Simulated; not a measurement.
# Se8In6, PBE: a self-consistent calculation at fixed positions

Program: an electronic-structure code (development build), plane waves with its own PAW datasets. The cell is a known structure type with other elements put in, then strained and with its atoms displaced. It was generated, and needn't be a real material.

## Input

Lengths are in Å, energies in eV and positions fractional. Keys for the starting density, mixing and convergence are left out.

```yaml
crystal:
  lattice:
    - [-4.121723, 4.417751, 4.425852]
    - [4.202682, -4.255608, 4.344667]
    - [4.183569, 4.317454, -4.263708]
  atoms:
    - { symbol: Se, position: [0.136124, 0.153613, 0.151086] }
    - { symbol: Se, position: [0.849099, 0.501535, 0.98901] }
    - { symbol: Se, position: [0.514969, 0.027069, 0.379161] }
    - { symbol: Se, position: [0.99691, 0.833952, 0.485142] }
    - { symbol: Se, position: [0.33955, 0.486148, 0.98825] }
    - { symbol: Se, position: [0.647455, 0.655896, 0.645934] }
    - { symbol: Se, position: [0.00102, 0.360805, 0.502934] }
    - { symbol: Se, position: [0.521477, 0.016243, 0.841927] }
    - { symbol: In, position: [0.241653, 0.60582, 0.371312] }
    - { symbol: In, position: [0.37051, 0.248594, 0.62336] }
    - { symbol: In, position: [0.758606, 0.880701, 0.140752] }
    - { symbol: In, position: [0.122926, 0.747142, 0.880073] }
    - { symbol: In, position: [0.613487, 0.381751, 0.251325] }
    - { symbol: In, position: [0.871535, 0.131728, 0.766332] }
kpoints:
  mp_grid: { grid: [3, 3, 3], shift: [0.0, 0.5, 0.5] }
magnetization:
  spin_polarized: false
scf:
  occupations: { method: fermi_dirac }
  lower_state_search: "off"
hamiltonian:
  pseudopotentials: { kind: paw }
  xc: pbe
basis:
  ecutwfc: 420
```

## Result

- Free energy: -77342.8035 eV per cell, -5524.4860 eV per atom (its zero depends on the PAW datasets)
- Energy extrapolated to zero smearing: -77342.6873 eV per cell
- Valence electrons: 206
- k-points at the start of the run: 14
- Spin: not polarised

Electrons near each atom are the smooth valence density's integral over a sphere (radii in Å: Se 1.40, In 1.40). The spheres may overlap, only waves up to 11 Å⁻¹ are summed, and the values aren't ionic charges.

| Atom | Electrons |
|---|---|
| Se 1 | 14.97 |
| Se 2 | 14.98 |
| Se 3 | 14.93 |
| Se 4 | 14.93 |
| Se 5 | 14.95 |
| Se 6 | 14.94 |
| Se 7 | 14.96 |
| Se 8 | 14.93 |
| In 9 | 11.30 |
| In 10 | 11.32 |
| In 11 | 11.29 |
| In 12 | 11.29 |
| In 13 | 11.30 |
| In 14 | 11.34 |

Long-wave Fourier components of the smooth valence density, as its integral over the cell times exp(-iG·r), in electrons:

| h k l | d, Å | Re | Im |
|---|---|---|---|
| 1 0 0 | 6.303 | 2.50 | 3.13 |
| 0 1 0 | 6.115 | -3.41 | -4.78 |
| 0 0 1 | 6.090 | -2.40 | 1.55 |
| 0 1 -1 | 6.074 | -1.17 | -2.24 |
| 1 -1 0 | 6.006 | 0.02 | 0.82 |
| 1 0 -1 | 6.004 | 5.16 | 4.05 |
| 1 1 -1 | 4.382 | 3.44 | 1.96 |
| 1 -1 1 | 4.365 | 1.54 | -2.97 |
| 1 -1 -1 | 4.192 | 3.67 | 7.34 |
| 1 1 0 | 3.625 | -17.6 | 11.2 |
| 1 0 1 | 3.615 | -10.0 | -2.57 |
| 2 0 -1 | 3.561 | -15.2 | 2.00 |
| 2 -1 0 | 3.556 | 13.7 | -0.08 |
| 0 1 1 | 3.529 | -13.2 | -0.72 |

This state isn't known to be the ground state.
